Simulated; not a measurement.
# Pd2Ce, a composed functional: a self-consistent calculation at fixed positions

Program: an electronic-structure code (development build), plane waves with its own PAW datasets. The cell is disordered. It was generated, and needn't be a real material.

## Input

Lengths are in Å, energies in eV and positions fractional. Keys for the starting density, mixing and convergence are left out.

```yaml
crystal:
  lattice:
    - [4.689655, -0.951024, -0.564163]
    - [-0.586336, 4.86728, -0.060039]
    - [-0.475331, 0.623979, 3.970339]
  atoms:
    - { symbol: Pd, position: [0.09037, 0.348124, 0.240957] }
    - { symbol: Pd, position: [0.701185, 0.611927, 0.626203] }
    - { symbol: Ce, position: [0.413375, 0.981814, 0.957739] }
kpoints:
  mp_grid: { grid: [4, 4, 5], shift: [0.0, 0.5, 0.0] }
magnetization:
  spin_polarized: false
scf:
  occupations: { method: fermi_dirac, width: 0.0569 }
  lower_state_search: standard
hamiltonian:
  pseudopotentials: { kind: paw }
  xc: { exchange: r2scan, correlation: pbesol }
basis:
  ecutwfc: 500
```

## Result

- Free energy: -20587.6912 eV per cell, -6862.5637 eV per atom (its zero depends on the PAW datasets)
- Energy extrapolated to zero smearing: -20587.6467 eV per cell
- Valence electrons: 48
- k-points at the start of the run: 40
- Spin: not polarised

Electrons near each atom are the smooth valence density's integral over a sphere (radii in Å: Pd 1.40, Ce 1.40). The spheres may overlap, only waves up to 11 Å⁻¹ are summed, and the values aren't ionic charges.

| Atom | Electrons |
|---|---|
| Pd 1 | 17.10 |
| Pd 2 | 17.10 |
| Ce 3 | 9.12 |

Long-wave Fourier components of the smooth valence density, as its integral over the cell times exp(-iG·r), in electrons:

| h k l | d, Å | Re | Im |
|---|---|---|---|
| 0 1 0 | 4.644 | -12.5 | -1.67 |
| 1 0 0 | 4.462 | 1.70 | 2.32 |
| 0 0 1 | 3.896 | -2.70 | -2.26 |
| 1 -1 0 | 3.801 | 5.36 | 3.86 |
| 1 0 -1 | 3.329 | 13.6 | 3.06 |
| 1 -1 -1 | 3.158 | -28.8 | -3.51 |
| 0 1 1 | 3.111 | -4.88 | -3.87 |
| 0 1 -1 | 2.872 | 24.2 | -6.66 |
| 1 1 0 | 2.840 | -17.9 | -17.0 |
| 1 0 1 | 2.653 | -12.5 | -21.1 |
| 1 -1 1 | 2.426 | 5.11 | 8.39 |
| 1 1 -1 | 2.405 | -3.24 | -1.33 |
| 1 -2 0 | 2.351 | -18.9 | -7.82 |
| 0 2 0 | 2.322 | 0.89 | 0.16 |

This state isn't known to be the ground state.
